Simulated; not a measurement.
# AsB2Al2, RPBE with spin-orbit coupling: a self-consistent calculation at fixed positions

Program: an electronic-structure code (development build), plane waves with its own PAW datasets. The cell is a known structure type with other elements put in, then strained and with its atoms displaced. It was generated, and needn't be a real material.

## Input

Lengths are in Å, energies in eV and positions fractional. Keys for the starting density, mixing and convergence are left out.

```yaml
crystal:
  lattice:
    - [1.71441, 3.057872, -0.008243]
    - [-1.793078, 3.10329, 0.032928]
    - [-0.071481, 0.024744, 6.050565]
  atoms:
    - { symbol: As, position: [0.005445, 0.004679, 0.007221] }
    - { symbol: B, position: [0.329416, 0.349123, 0.262548] }
    - { symbol: B, position: [0.658554, 0.674634, 0.738089] }
    - { symbol: Al, position: [0.342279, 0.343088, 0.617387] }
    - { symbol: Al, position: [0.642704, 0.688403, 0.381962] }
kpoints:
  mp_grid: { grid: [6, 6, 3], shift: [0.0, 0.0, 0.5] }
magnetization:
  noncollinear: true
  spin_orbit: true
scf:
  occupations: { method: cold, width: 0.0936 }
hamiltonian:
  pseudopotentials: { kind: paw_fr }
  xc: rpbe
basis:
  ecutwfc: 420
```

## Result

- Free energy: -6254.1286 eV per cell, -1250.8257 eV per atom (its zero depends on the PAW datasets)
- Energy extrapolated to zero smearing: -6254.1281 eV per cell
- Valence electrons: 27
- k-points at the start of the run: 56
- Spin: spinor wavefunctions, with every site's spin moment under 0.01 μB

Electrons near each atom are the smooth valence density's integral over a sphere (radii in Å: As 1.40, B 1.15, Al 1.40). The spheres may overlap, only waves up to 11 Å⁻¹ are summed, and the values aren't ionic charges.

| Atom | Electrons |
|---|---|
| As 1 | 13.76 |
| B 2 | 2.87 |
| B 3 | 2.84 |
| Al 4 | 2.75 |
| Al 5 | 2.76 |

Long-wave Fourier components of the smooth valence density, as its integral over the cell times exp(-iG·r), in electrons:

| h k l | d, Å | Re | Im |
|---|---|---|---|
| 0 0 1 | 6.049 | 9.89 | -0.60 |
| 0 1 0 | 3.081 | 8.03 | -0.14 |
| 1 1 0 | 3.080 | 8.21 | -0.56 |
| 0 0 2 | 3.025 | 7.24 | -0.90 |
| 1 0 0 | 3.014 | 7.86 | -0.43 |
| 0 1 1 | 2.773 | 8.08 | -0.61 |
| 1 1 1 | 2.753 | 11.5 | -1.10 |
| 1 1 -1 | 2.736 | 7.91 | -0.14 |
| 0 1 -1 | 2.719 | 11.4 | 0.00 |
| 1 0 -1 | 2.716 | 11.5 | 0.19 |
| 1 0 1 | 2.680 | 7.87 | -0.76 |
| 0 1 2 | 2.185 | 8.71 | -1.01 |
| 1 1 2 | 2.166 | 7.75 | -1.20 |
| 1 0 -2 | 2.153 | 7.85 | 0.46 |

This state isn't known to be the ground state.
